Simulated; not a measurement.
# S6P2Tl2, a composed functional: a self-consistent calculation at fixed positions

Program: an electronic-structure code (development build), plane waves with its own PAW datasets. The cell is strained, with displaced atoms. It was generated, and needn't be a real material.

## Input

Lengths are in Å, energies in eV and positions fractional. Keys for the starting density, mixing and convergence are left out.

```yaml
crystal:
  lattice:
    - [-0.006184, 6.816202, 0.006336]
    - [4.094755, -3.407514, 4.672081]
    - [4.023427, 3.400397, -4.614788]
  atoms:
    - { symbol: S, position: [0.510155, 0.306566, 0.305098] }
    - { symbol: S, position: [0.506377, 0.69152, 0.683602] }
    - { symbol: P, position: [0.327741, 0.331076, 0.671902] }
    - { symbol: P, position: [0.670142, 0.660744, 0.340016] }
    - { symbol: Tl, position: [0.999805, 0.743541, 0.741865] }
    - { symbol: Tl, position: [0.993954, 0.264932, 0.263897] }
    - { symbol: S, position: [0.448447, 0.215919, 0.785843] }
    - { symbol: S, position: [0.975148, 0.2097, 0.786521] }
    - { symbol: S, position: [0.527129, 0.774862, 0.225809] }
    - { symbol: S, position: [0.020306, 0.772966, 0.215868] }
kpoints:
  mp_grid: { grid: [3, 3, 3], shift: [0.5, 0.0, 0.0] }
magnetization:
  spin_polarized: false
scf:
  occupations: { method: cold, width: 0.0518 }
  lower_state_search: "off"
hamiltonian:
  pseudopotentials: { kind: paw }
  xc: { exchange: slater, correlation: lda }
basis:
  ecutwfc: 420
```

## Result

- Free energy: -28964.6555 eV per cell, -2896.4656 eV per atom (its zero depends on the PAW datasets)
- Energy extrapolated to zero smearing: -28964.6555 eV per cell
- Valence electrons: 72
- k-points at the start of the run: 14
- Spin: not polarised

Electrons near each atom are the smooth valence density's integral over a sphere (radii in Å: S 1.32, P 1.39, Tl 1.40). The spheres may overlap, only waves up to 11 Å⁻¹ are summed, and the values aren't ionic charges.

| Atom | Electrons |
|---|---|
| S 1 | 5.35 |
| S 2 | 5.42 |
| P 3 | 5.55 |
| P 4 | 5.58 |
| Tl 5 | 11.11 |
| Tl 6 | 11.11 |
| S 7 | 5.46 |
| S 8 | 5.44 |
| S 9 | 5.32 |
| S 10 | 5.46 |

Long-wave Fourier components of the smooth valence density, as the integral over the cell of the density times exp(-iG·r), in electrons:

| h k l | d, Å | Re | Im |
|---|---|---|---|
| 0 1 0 | 6.157 | -5.02 | 0.09 |
| 0 0 1 | 6.071 | -4.91 | -0.09 |
| 1 0 0 | 5.501 | 8.48 | 0.31 |
| 1 -1 1 | 5.491 | 8.21 | 1.54 |
| 1 -1 0 | 5.225 | 9.32 | -0.39 |
| 1 0 1 | 5.215 | 10.6 | -0.21 |
| 0 1 -1 | 4.646 | 8.88 | -1.60 |
| 0 1 1 | 4.059 | -2.48 | 0.80 |
| 1 1 0 | 3.487 | -1.27 | -0.32 |
| 1 -2 1 | 3.485 | -2.20 | 0.30 |
| 1 0 -1 | 3.459 | -1.76 | -0.59 |
| 1 -1 2 | 3.451 | -1.34 | 0.34 |
| 2 -1 1 | 3.408 | 13.0 | -0.29 |
| 1 -2 0 | 3.279 | -12.3 | -0.60 |

This state isn't known to be the ground state.
